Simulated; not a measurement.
# Si2Ir2Lu, PBE: a self-consistent calculation at fixed positions

Program: an electronic-structure code (development build), plane waves with its own PAW datasets. The cell is a known structure type with other elements put in, then strained and with its atoms displaced. It was generated, and needn't be a real material.

## Input

Lengths are in Å, energies in eV and positions fractional. Keys for the starting density, mixing and convergence are left out.

```yaml
crystal:
  lattice:
    - [0.009779, 3.917224, -0.055787]
    - [4.04935, 0.009779, -0.003207]
    - [2.033463, 2.031324, -5.016428]
  atoms:
    - { symbol: Si, position: [0.381559, 0.386546, 0.245461] }
    - { symbol: Si, position: [0.606743, 0.638079, 0.749201] }
    - { symbol: Ir, position: [0.764571, 0.254604, 0.507113] }
    - { symbol: Ir, position: [0.257148, 0.747176, 0.503298] }
    - { symbol: Lu, position: [0.996538, 9.5e-05, 0.001711] }
kpoints:
  mp_grid: { grid: [5, 5, 4], shift: [0.5, 0.0, 0.5] }
magnetization:
  spin_polarized: false
scf:
  occupations: { method: methfessel_paxton, width: 0.0766 }
  lower_state_search: "off"
hamiltonian:
  pseudopotentials: { kind: paw }
  xc: pbe
basis:
  ecutwfc: 420
```

## Result

- Free energy: -39879.4565 eV per cell, -7975.8913 eV per atom (its zero depends on the PAW datasets)
- Energy extrapolated to zero smearing: -39879.4564 eV per cell
- Valence electrons: 67
- k-points at the start of the run: 50
- Spin: not polarised

Electrons near each atom are the smooth valence density's integral over a sphere (radii in Å: Si 1.40, Ir 1.40, Lu 1.40). The spheres may overlap, only waves up to 11 Å⁻¹ are summed, and the values aren't ionic charges.

| Atom | Electrons |
|---|---|
| Si 1 | 4.18 |
| Si 2 | 4.34 |
| Ir 3 | 16.43 |
| Ir 4 | 16.44 |
| Lu 5 | 22.86 |

Long-wave Fourier components of the smooth valence density, as its integral over the cell times exp(-iG·r), in electrons:

| h k l | d, Å | Re | Im |
|---|---|---|---|
| 0 0 1 | 4.986 | -6.35 | 0.69 |
| 0 1 1 | 3.754 | 17.5 | -0.09 |
| 0 1 0 | 3.750 | 16.2 | 0.19 |
| 1 0 1 | 3.680 | 16.0 | 0.17 |
| 1 0 0 | 3.611 | 16.9 | 0.28 |
| 1 1 1 | 2.822 | -0.30 | 2.15 |
| 1 -1 0 | 2.808 | -0.40 | 1.79 |
| 0 1 2 | 2.571 | 15.6 | -0.33 |
| 1 0 2 | 2.570 | 17.2 | -0.02 |
| 0 1 -1 | 2.567 | 16.6 | 0.08 |
| 1 0 -1 | 2.500 | 15.7 | 0.53 |
| 0 0 2 | 2.493 | 29.9 | -1.42 |
| 1 1 2 | 2.478 | 30.8 | -2.23 |
| 1 -1 1 | 2.467 | 30.7 | -1.37 |

This state isn't known to be the ground state.
